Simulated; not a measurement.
# Ga2SiMn3Dy3, a composed functional: a self-consistent calculation at fixed positions

Program: an electronic-structure code (development build), plane waves with its own PAW datasets. The cell is disordered. It was generated, and needn't be a real material.

## Input

Lengths are in Å, energies in eV and positions fractional. Keys for the starting density, mixing and convergence are left out.

```yaml
crystal:
  lattice:
    - [5.590224, 0.356772, 1.001481]
    - [0.101641, 6.306165, 0.317606]
    - [0.775549, -0.703259, 5.829951]
  atoms:
    - { symbol: Ga, position: [0.470987, 0.457297, 0.506905] }
    - { symbol: Ga, position: [0.314418, 0.813168, 0.77417] }
    - { symbol: Si, position: [0.206822, 0.160412, 0.668599] }
    - { symbol: Mn, position: [0.771517, 0.044733, 0.746289] }
    - { symbol: Mn, position: [0.002348, 0.493696, 0.456297] }
    - { symbol: Mn, position: [0.115222, 0.476889, 0.970428] }
    - { symbol: Dy, position: [0.813816, 0.868219, 0.252986] }
    - { symbol: Dy, position: [0.624566, 0.507207, 0.931293] }
    - { symbol: Dy, position: [0.318477, 0.109524, 0.168677] }
kpoints:
  mp_grid: { grid: [4, 3, 3], shift: [0.0, 0.5, 0.0] }
magnetization:
  spin_polarized: false
scf:
  occupations: { method: fermi_dirac }
  lower_state_search: "off"
hamiltonian:
  pseudopotentials: { kind: paw }
  xc: { exchange: b88, correlation: lyp }
basis:
  ecutwfc: 420
```

## Result

- Free energy: -51811.1523 eV per cell, -5756.7947 eV per atom (its zero depends on the PAW datasets)
- Energy extrapolated to zero smearing: -51810.0360 eV per cell
- Valence electrons: 135
- k-points at the start of the run: 19
- Spin: not polarised

Electrons near each atom are the smooth valence density's integral over a sphere (radii in Å: Ga 1.40, Si 1.40, Mn 1.40, Dy 1.40). The spheres may overlap, only waves up to 11 Å⁻¹ are summed, and the values aren't ionic charges.

| Atom | Electrons |
|---|---|
| Ga 1 | 12.06 |
| Ga 2 | 12.15 |
| Si 3 | 3.40 |
| Mn 4 | 14.16 |
| Mn 5 | 14.12 |
| Mn 6 | 14.40 |
| Dy 7 | 17.93 |
| Dy 8 | 18.00 |
| Dy 9 | 18.03 |

Long-wave Fourier components of the smooth valence density, as its integral over the cell times exp(-iG·r), in electrons:

| h k l | d, Å | Re | Im |
|---|---|---|---|
| 0 1 0 | 6.261 | -11.4 | 1.40 |
| 0 0 1 | 5.634 | 12.4 | 1.78 |
| 1 0 0 | 5.404 | -2.41 | 1.04 |
| 1 0 1 | 4.667 | -8.65 | -13.4 |
| 0 1 -1 | 4.407 | 3.33 | 9.45 |
| 1 1 0 | 4.339 | -12.2 | 9.12 |
| 0 1 1 | 3.999 | -0.41 | -9.69 |
| 1 -1 0 | 3.881 | 9.11 | 0.89 |
| 1 1 1 | 3.772 | 5.08 | 22.6 |
| 1 -1 1 | 3.713 | -13.3 | -26.9 |
| 1 0 -1 | 3.418 | -3.65 | 4.53 |
| 1 1 -1 | 3.179 | -10.7 | -41.9 |
| 0 2 0 | 3.131 | 45.3 | 7.48 |
| 1 0 2 | 2.880 | -11.0 | -4.23 |

This state isn't known to be the ground state.
